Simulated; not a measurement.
# EuO, PBE +U: a self-consistent calculation at fixed positions

Program: an electronic-structure code (development build), plane waves with its own PAW datasets. The cell is a known structure type with other elements put in, at an estimated volume. It was generated, and needn't be a real material.

## Input

Lengths are in Å, energies in eV and positions fractional. Keys for the starting density, mixing and convergence are left out.

```yaml
crystal:
  lattice:
    - [0.0, 2.57231164, 2.57231164]
    - [2.57231164, 0.0, 2.57231164]
    - [2.57231164, 2.57231164, 0.0]
  atoms:
    - { symbol: Eu, position: [0.0, 0.0, 0.0], spin: 7.0 }
    - { symbol: O, position: [0.5, 0.5, 0.5] }
kpoints:
  mp_grid: { grid: [6, 6, 6], shift: [0.0, 0.0, 0.0] }
magnetization:
  spin_polarized: true
scf:
  occupations: { method: fermi_dirac, width: 0.0516 }
hamiltonian:
  pseudopotentials: { kind: paw }
  xc: pbe
  hubbard:
    sites: [{ species: Eu, l: f, u_eff: 2.6 }]
    projectors: all-electron-ortho-atomic
basis:
  ecutwfc: 420
```

## Result

- Free energy: -9336.7402 eV per cell, -4668.3701 eV per atom (its zero depends on the PAW datasets)
- Energy extrapolated to zero smearing: -9336.7382 eV per cell
- Valence electrons: 23
- k-points at the start of the run: 16
- Spin: collinear
- Total spin moment of the cell: about 7.0 μB

Electrons near each atom are the smooth valence density's integral over a sphere (radii in Å: Eu 1.40, O 0.95). The spheres may overlap, only waves up to 11 Å⁻¹ are summed, and the values aren't ionic charges. The spin moments are the program's own, from other spheres that don't overlap.

| Atom | Electrons | Spin moment, μB |
|---|---|---|
| Eu 1 | 14.91 | 6.70 |
| O 2 | 5.61 | -0.09 |

Eigenvalues of the Hubbard occupation matrices (spin up; spin down):

- Eu 1 4f: 0.97 0.97 0.97 0.97 0.99 0.99 0.99; 0.00 0.00 0.00 0.00 0.01 0.01 0.01

Long-wave Fourier components of the smooth valence density, as its integral over the cell times exp(-iG·r), in electrons:

| h k l | d, Å | Re | Im |
|---|---|---|---|
| 0 1 0 | 2.970 | 5.20 | 0.00 |
| 1 0 0 | 2.970 | 5.20 | 0.00 |
| 1 1 1 | 2.970 | 5.20 | 0.00 |
| 0 0 1 | 2.970 | 5.20 | 0.00 |
| 0 1 1 | 2.572 | 12.5 | 0.00 |
| 1 0 1 | 2.572 | 12.5 | 0.00 |
| 1 1 0 | 2.572 | 12.5 | 0.00 |
| 1 2 1 | 1.819 | 7.64 | 0.00 |
| 1 -1 0 | 1.819 | 7.64 | 0.00 |
| 2 1 1 | 1.819 | 7.64 | 0.00 |
| 0 1 -1 | 1.819 | 7.64 | 0.00 |
| 1 0 -1 | 1.819 | 7.64 | 0.00 |
| 1 1 2 | 1.819 | 7.64 | 0.00 |
| 0 2 1 | 1.551 | 1.73 | 0.00 |

This state isn't known to be the ground state.
